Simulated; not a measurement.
# YRbS2, a composed functional: a self-consistent calculation at fixed positions

Program: an electronic-structure code (development build), plane waves with its own PAW datasets. The cell matches entry 2105804 of the Crystallography Open Database, at 0.970 times its volume per atom.

## Input

Lengths are in Å, energies in eV and positions fractional. Keys for the starting density, mixing and convergence are left out.

```yaml
crystal:
  lattice:
    - [4.003633, 0.0, 0.0]
    - [-2.001816, 3.467254, 0.0]
    - [-2.001816, 1.155751, 7.532203]
  atoms:
    - { symbol: "Y", position: [0.5, 0.5, 0.5] }
    - { symbol: Rb, position: [0.0, 0.0, 0.0] }
    - { symbol: S, position: [0.2309, 0.7691, 0.6927] }
    - { symbol: S, position: [0.7691, 0.2309, 0.3073] }
kpoints:
  mp_grid: { grid: [5, 5, 3], shift: [0.0, 0.0, 0.5] }
magnetization:
  spin_polarized: false
scf:
  occupations: { method: methfessel_paxton, width: 0.1862 }
  lower_state_search: "off"
hamiltonian:
  pseudopotentials: { kind: paw }
  xc: { exchange: r2scan, correlation: pbesol }
basis:
  ecutwfc: 500
```

## Result

- Free energy: -8977.4527 eV per cell, -2244.3632 eV per atom (its zero depends on the PAW datasets)
- Energy extrapolated to zero smearing: -8977.4527 eV per cell
- Valence electrons: 32
- k-points at the start of the run: 24
- Spin: not polarised

Electrons near each atom are the smooth valence density's integral over a sphere (radii in Å: Y 1.40, Rb 1.40, S 1.32). The spheres may overlap, only waves up to 11 Å⁻¹ are summed, and the values aren't ionic charges.

| Atom | Electrons |
|---|---|
| Y 1 | 8.80 |
| Rb 2 | 7.50 |
| S 3 | 5.48 |
| S 4 | 5.48 |

Long-wave Fourier components of the smooth valence density, as its integral over the cell times exp(-iG·r), in electrons:

| h k l | d, Å | Re | Im |
|---|---|---|---|
| 0 0 1 | 7.532 | -5.55 | 0.00 |
| 0 0 2 | 3.766 | 6.14 | 0.00 |
| 1 -1 -1 | 3.427 | -0.24 | 0.00 |
| 1 0 0 | 3.427 | -0.24 | 0.00 |
| 0 1 0 | 3.427 | -0.24 | 0.00 |
| 0 1 1 | 3.315 | 4.29 | 0.00 |
| 1 -1 0 | 3.315 | 4.29 | 0.00 |
| 1 0 -1 | 3.315 | 4.29 | 0.00 |
| 1 -1 -2 | 2.955 | 14.0 | 0.00 |
| 0 1 -1 | 2.955 | 14.0 | 0.00 |
| 1 0 1 | 2.955 | 14.0 | 0.00 |
| 0 1 2 | 2.751 | 1.58 | 0.00 |
| 1 0 -2 | 2.751 | 1.58 | 0.00 |
| 1 -1 1 | 2.751 | 1.58 | 0.00 |

This state isn't known to be the ground state.
